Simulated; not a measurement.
# B4Co6Hf2, a composed functional: a self-consistent calculation at fixed positions

Program: an electronic-structure code (development build), plane waves with its own PAW datasets. The cell is a slab in vacuum. It was generated, and needn't be a real material.

## Input

Lengths are in Å, energies in eV and positions fractional. Keys for the starting density, mixing and convergence are left out.

```yaml
crystal:
  lattice:
    - [4.783322, 0.0, 0.0]
    - [2.42141, -5.235765, 0.0]
    - [0.0, 0.0, 12.216249]
  atoms:
    - { symbol: B, position: [0.34504, 0.250461, 0.035157] }
    - { symbol: B, position: [0.516975, 0.915667, 0.242438] }
    - { symbol: B, position: [0.793287, 0.440133, 0.113027] }
    - { symbol: B, position: [0.946523, 0.129192, 0.29993] }
    - { symbol: Co, position: [0.628112, 0.196268, 0.174309] }
    - { symbol: Co, position: [0.816936, 0.823883, 0.374288] }
    - { symbol: Co, position: [0.56876, 0.868921, 0.064194] }
    - { symbol: Co, position: [0.740652, 0.522288, 0.266972] }
    - { symbol: Co, position: [0.149951, 0.183104, 0.172512] }
    - { symbol: Co, position: [0.333997, 0.85474, 0.367641] }
    - { symbol: Hf, position: [0.174987, 0.689852, 0.166469] }
    - { symbol: Hf, position: [0.3457, 0.320986, 0.36361] }
kpoints:
  mp_grid: { grid: [4, 4, 1], shift: [0.5, 0.5, 0.0] }
magnetization:
  spin_polarized: false
scf:
  occupations: { method: gaussian, width: 0.0901 }
  lower_state_search: "off"
hamiltonian:
  pseudopotentials: { kind: paw }
  xc:
    exchange: { pbe: { weight: 1.0, kappa: 1.028, mu: 0.262 } }
    correlation: pbe
basis:
  ecutwfc: 420
```

## Result

- Free energy: -63070.5928 eV per cell, -5255.8827 eV per atom (its zero depends on the PAW datasets)
- Energy extrapolated to zero smearing: -63070.5687 eV per cell
- Valence electrons: 166
- k-points at the start of the run: 8
- Spin: not polarised

Electrons near each atom are the smooth valence density's integral over a sphere (radii in Å: B 1.15, Co 1.39, Hf 1.40). The spheres may overlap, only waves up to 11 Å⁻¹ are summed, and the values aren't ionic charges.

| Atom | Electrons |
|---|---|
| B 1 | 2.54 |
| B 2 | 3.31 |
| B 3 | 2.98 |
| B 4 | 3.04 |
| Co 5 | 17.55 |
| Co 6 | 16.87 |
| Co 7 | 16.73 |
| Co 8 | 17.47 |
| Co 9 | 17.88 |
| Co 10 | 17.20 |
| Hf 11 | 23.83 |
| Hf 12 | 23.90 |

Long-wave Fourier components of the smooth valence density, as its integral over the cell times exp(-iG·r), in electrons:

| h k l | d, Å | Re | Im |
|---|---|---|---|
| 0 0 1 | 12.216 | 6.41 | -126 |
| 0 0 2 | 6.108 | -40.9 | -1.83 |
| 0 1 0 | 5.236 | 6.36 | 7.62 |
| 0 1 1 | 4.812 | 6.50 | 1.49 |
| 0 1 -1 | 4.812 | 4.03 | -1.31 |
| 1 1 0 | 4.360 | -17.2 | 9.01 |
| 1 0 0 | 4.341 | -19.9 | -14.5 |
| 1 1 1 | 4.106 | 7.84 | -0.46 |
| 1 1 -1 | 4.106 | -4.26 | -12.1 |
| 1 0 1 | 4.091 | -12.0 | 13.3 |
| 1 0 -1 | 4.091 | 10.3 | -5.43 |
| 0 0 3 | 4.072 | 1.54 | -25.4 |
| 0 1 2 | 3.975 | 10.9 | 7.42 |
| 0 1 -2 | 3.975 | 20.2 | 14.1 |

This state isn't known to be the ground state.
